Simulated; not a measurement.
# HgGeCu2S4, a composed functional: a self-consistent calculation at fixed positions

Program: an electronic-structure code (development build), plane waves with its own PAW datasets. The cell is a known structure type with other elements put in, then strained and with its atoms displaced. It was generated, and needn't be a real material.

## Input

Lengths are in Å, energies in eV and positions fractional. Keys for the starting density, mixing and convergence are left out.

```yaml
crystal:
  lattice:
    - [0.000339, 5.621529, -0.004944]
    - [5.624028, 0.000339, -0.001329]
    - [2.813478, 2.815745, -5.483081]
  atoms:
    - { symbol: Hg, position: [0.037071, 0.951292, 0.05439] }
    - { symbol: Ge, position: [0.456931, 0.491502, 0.028362] }
    - { symbol: Cu, position: [0.246131, 0.738068, 0.501101] }
    - { symbol: Cu, position: [0.772602, 0.238313, 0.507129] }
    - { symbol: S, position: [0.520429, 0.577823, 0.259863] }
    - { symbol: S, position: [0.426924, 0.904828, 0.728954] }
    - { symbol: S, position: [0.09784, 0.096983, 0.298533] }
    - { symbol: S, position: [0.812021, 0.4521, 0.713662] }
kpoints:
  mp_grid: { grid: [2, 2, 2], shift: [0, 0, 0] }
magnetization:
  spin_polarized: false
scf:
  occupations: { method: fermi_dirac }
hamiltonian:
  pseudopotentials: { kind: paw }
  xc:
    exchange: pbe
    correlation: pbe
    exx: { coeff: 0.314, omega: 0.221 }
basis:
  ecutwfc: 420
```

## Result

The hybrid ran on the mesh above. Its free energy and density were then corrected to a 4×4×4 mesh, by adding the change that a PBE run showed between the two meshes.

- Free energy: -34973.2308 eV per cell, -4371.6539 eV per atom (its zero depends on the PAW datasets)
- Valence electrons: 96
- k-points at the start of the run: 8
- Spin: not polarised

Electrons near each atom are the smooth valence density's integral over a sphere (radii in Å: Hg 1.40, Ge 1.40, Cu 1.40, S 1.32). The spheres may overlap, only waves up to 11 Å⁻¹ are summed, and the values aren't ionic charges.

| Atom | Electrons |
|---|---|
| Hg 1 | 18.61 |
| Ge 2 | 13.26 |
| Cu 3 | 18.59 |
| Cu 4 | 18.83 |
| S 5 | 5.63 |
| S 6 | 5.39 |
| S 7 | 5.57 |
| S 8 | 5.36 |

Long-wave Fourier components of the smooth valence density, as its integral over the cell times exp(-iG·r), in electrons:

| h k l | d, Å | Re | Im |
|---|---|---|---|
| 0 0 1 | 5.480 | -10.2 | -6.75 |
| 1 0 1 | 5.005 | -6.05 | -11.0 |
| 0 1 1 | 5.005 | 3.62 | 1.46 |
| 0 1 0 | 5.003 | 3.06 | 5.09 |
| 1 0 0 | 4.998 | 4.41 | -6.91 |
| 1 1 1 | 3.976 | -5.86 | -6.10 |
| 1 -1 0 | 3.976 | -7.37 | -2.16 |
| 1 1 2 | 3.221 | 48.7 | 1.42 |
| 1 -1 1 | 3.219 | 50.4 | -24.4 |
| 1 -1 -1 | 3.217 | 48.8 | 8.70 |
| 1 1 0 | 3.216 | 54.2 | -5.46 |
| 1 0 2 | 3.066 | 5.62 | -8.70 |
| 0 1 2 | 3.064 | 3.06 | -0.98 |
| 0 1 -1 | 3.063 | 0.93 | 5.77 |

This state isn't known to be the ground state.
